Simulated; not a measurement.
# Se2Pd2, LDA: a self-consistent calculation at fixed positions

Program: an electronic-structure code (development build), plane waves with its own PAW datasets. The cell is a known structure type with other elements put in, at an estimated volume. It was generated, and needn't be a real material.

## Input

Lengths are in Å, energies in eV and positions fractional. Keys for the starting density, mixing and convergence are left out.

```yaml
crystal:
  lattice:
    - [0.0, 3.55011499, 0.0]
    - [4.04875849, -1.77505749, 0.0]
    - [1.67590053, 0.0, -5.83304257]
  atoms:
    - { symbol: Se, position: [0.162, 0.324, 0.268] }
    - { symbol: Se, position: [0.838, 0.676, 0.732] }
    - { symbol: Pd, position: [0.5, 0.0, 0.5], spin: 1, spin_axis: [0.27614, 0.0, -0.96112] }
    - { symbol: Pd, position: [0.0, 0.0, 0.0], spin: 1, spin_axis: [0.27614, 0.0, -0.96112] }
kpoints:
  mp_grid: { grid: [6, 5, 3], shift: [0.5, 0.5, 0.0] }
magnetization:
  noncollinear: true
  spin_orbit: false
scf:
  occupations: { method: cold, width: 0.1043 }
hamiltonian:
  pseudopotentials: { kind: paw }
  xc: lda
basis:
  ecutwfc: 420
```

## Result

- Free energy: -24455.5083 eV per cell, -6113.8771 eV per atom (its zero depends on the PAW datasets)
- Energy extrapolated to zero smearing: -24455.5086 eV per cell
- Valence electrons: 68
- k-points at the start of the run: 45
- Spin: spinor wavefunctions, with every site's spin moment under 0.01 μB

Electrons near each atom are the smooth valence density's integral over a sphere (radii in Å: Se 1.40, Pd 1.40). The spheres may overlap, only waves up to 11 Å⁻¹ are summed, and the values aren't ionic charges.

| Atom | Electrons |
|---|---|
| Se 1 | 15.15 |
| Se 2 | 15.15 |
| Pd 3 | 17.46 |
| Pd 4 | 17.22 |

Long-wave Fourier components of the smooth valence density, as the integral over the cell of the density times exp(-iG·r), in electrons:

| h k l | d, Å | Re | Im |
|---|---|---|---|
| 0 0 1 | 5.833 | -3.20 | 0.00 |
| 0 1 0 | 3.891 | 16.2 | 0.00 |
| 0 1 1 | 3.750 | -20.4 | 0.00 |
| 1 0 0 | 3.230 | 11.9 | 0.00 |
| 1 -1 0 | 3.230 | 11.9 | 0.00 |
| 1 0 1 | 2.974 | 3.58 | 0.00 |
| 1 -1 -1 | 2.974 | 3.58 | 0.00 |
| 0 0 2 | 2.917 | 1.95 | 0.00 |
| 0 1 -1 | 2.890 | 19.9 | 0.00 |
| 0 1 2 | 2.722 | 34.2 | 0.00 |
| 1 -1 1 | 2.698 | 37.0 | 0.00 |
| 1 0 -1 | 2.698 | 37.0 | 0.00 |
| 1 0 2 | 2.300 | -5.69 | 0.00 |
| 1 -1 -2 | 2.300 | -5.69 | 0.00 |

This state isn't known to be the ground state.
